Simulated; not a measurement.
# Y2Ru3ScSi4, PBE: a self-consistent calculation at fixed positions

Program: an electronic-structure code (development build), plane waves with its own PAW datasets. The cell is a crystal's, with a point defect. It was generated, and needn't be a real material.

## Input

Lengths are in Å, energies in eV and positions fractional. Keys for the starting density, mixing and convergence are left out.

```yaml
crystal:
  lattice:
    - [-2.234235, 2.174157, 4.932962]
    - [4.394834, -0.006489, -0.029258]
    - [2.221256, 6.546294, -4.948998]
  atoms:
    - { symbol: "Y", position: [0.991863, 0.989498, 0.992741] }
    - { symbol: "Y", position: [0.507449, 0.011985, 0.494048] }
    - { symbol: Ru, position: [0.112452, 0.241891, 0.617262] }
    - { symbol: Sc, position: [0.615624, 0.263819, 0.110734] }
    - { symbol: Ru, position: [0.402676, 0.734163, 0.86737] }
    - { symbol: Ru, position: [0.881995, 0.787907, 0.361798] }
    - { symbol: Si, position: [0.084126, 0.401204, 0.325642] }
    - { symbol: Si, position: [0.526055, 0.383216, 0.806] }
    - { symbol: Si, position: [0.42751, 0.592241, 0.196581] }
    - { symbol: Si, position: [0.930663, 0.624694, 0.70585] }
kpoints:
  mp_grid: { grid: [4, 5, 3], shift: [0.0, 0.5, 0.5] }
magnetization:
  spin_polarized: false
scf:
  occupations: { method: gaussian, width: 0.0195 }
hamiltonian:
  pseudopotentials: { kind: paw }
  xc: pbe
basis:
  ecutwfc: 420
```

## Result

- Free energy: -30018.0305 eV per cell, -3001.8030 eV per atom (its zero depends on the PAW datasets)
- Energy extrapolated to zero smearing: -30018.0299 eV per cell
- Valence electrons: 97
- k-points at the start of the run: 31
- Spin: not polarised

Electrons near each atom are the smooth valence density's integral over a sphere (radii in Å: Y 1.40, Ru 1.40, Sc 1.40, Si 1.40). The spheres may overlap, only waves up to 11 Å⁻¹ are summed, and the values aren't ionic charges.

| Atom | Electrons |
|---|---|
| Y 1 | 8.78 |
| Y 2 | 8.74 |
| Ru 3 | 15.19 |
| Sc 4 | 9.87 |
| Ru 5 | 15.29 |
| Ru 6 | 15.10 |
| Si 7 | 3.70 |
| Si 8 | 3.98 |
| Si 9 | 3.58 |
| Si 10 | 3.38 |

Long-wave Fourier components of the smooth valence density, as its integral over the cell times exp(-iG·r), in electrons:

| h k l | d, Å | Re | Im |
|---|---|---|---|
| 0 0 1 | 7.984 | -3.11 | 3.50 |
| 1 0 0 | 5.234 | 2.10 | -1.60 |
| 1 0 -1 | 4.922 | -31.6 | 3.84 |
| 1 -1 -1 | 4.033 | 11.4 | 2.48 |
| 0 1 0 | 3.993 | 9.15 | 3.75 |
| 0 0 2 | 3.992 | 7.20 | 5.90 |
| 1 0 1 | 3.981 | 4.60 | -3.53 |
| 1 -1 0 | 3.861 | 8.33 | 5.96 |
| 0 1 1 | 3.834 | -0.56 | 2.49 |
| 1 0 -2 | 3.594 | 2.78 | 4.06 |
| 1 -1 -2 | 3.386 | -0.07 | -0.46 |
| 0 1 -1 | 3.356 | -5.85 | 5.58 |
| 1 -1 1 | 3.100 | -20.1 | -2.26 |
| 0 1 2 | 3.091 | -20.7 | -3.00 |

This state isn't known to be the ground state.
